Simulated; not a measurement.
# NbN, a composed functional: a self-consistent calculation at fixed positions

Program: an electronic-structure code (development build), plane waves with its own PAW datasets. The cell matches entry 1537822 of the Crystallography Open Database, at 1.012 times its volume per atom.

## Input

Lengths are in Å, energies in eV and positions fractional. Keys for the starting density, mixing and convergence are left out.

```yaml
crystal:
  lattice:
    - [0.0, 2.198083, 2.198083]
    - [2.198083, 0.0, 2.198083]
    - [2.198083, 2.198083, 0.0]
  atoms:
    - { symbol: Nb, position: [0.5, 0.5, 0.5], spin: 1.0 }
    - { symbol: "N", position: [0.0, 0.0, 0.0] }
kpoints:
  mp_grid: { grid: [4, 4, 4], shift: [0, 0, 0] }
magnetization:
  spin_polarized: true
scf:
  occupations: { method: fermi_dirac }
hamiltonian:
  pseudopotentials: { kind: paw }
  xc:
    exchange: pbe
    correlation: pbe
    exx: { coeff: 0.144, omega: 0.279 }
basis:
  ecutwfc: 420
```

## Result

The hybrid ran on the mesh above. Its free energy and density were then corrected to a 7×7×7 mesh, by adding the change that a PBE run showed between the two meshes.

- Free energy: -4939.3452 eV per cell, -2469.6726 eV per atom (its zero depends on the PAW datasets)
- Valence electrons: 18
- k-points at the start of the run: 8
- Spin: collinear, with every site's spin moment under 0.01 μB

Electrons near each atom are the smooth valence density's integral over a sphere (radii in Å: Nb 1.40, N 1.02). The spheres may overlap, only waves up to 11 Å⁻¹ are summed, and the values aren't ionic charges.

| Atom | Electrons |
|---|---|
| Nb 1 | 11.73 |
| N 2 | 5.10 |

Long-wave Fourier components of the smooth valence density, as its integral over the cell times exp(-iG·r), in electrons:

| h k l | d, Å | Re | Im |
|---|---|---|---|
| 0 0 1 | 2.538 | -2.57 | 0.00 |
| 0 1 0 | 2.538 | -2.57 | 0.00 |
| 1 0 0 | 2.538 | -2.57 | 0.00 |
| 1 1 1 | 2.538 | -2.57 | 0.00 |
| 0 1 1 | 2.198 | 6.80 | 0.00 |
| 1 0 1 | 2.198 | 6.80 | 0.00 |
| 1 1 0 | 2.198 | 6.80 | 0.00 |
| 0 1 -1 | 1.554 | 3.16 | 0.00 |
| 1 0 -1 | 1.554 | 3.16 | 0.00 |
| 1 1 2 | 1.554 | 3.16 | 0.00 |
| 1 2 1 | 1.554 | 3.16 | 0.00 |
| 1 -1 0 | 1.554 | 3.16 | 0.00 |
| 2 1 1 | 1.554 | 3.16 | 0.00 |
| 0 1 2 | 1.325 | -0.43 | 0.00 |

This state isn't known to be the ground state.
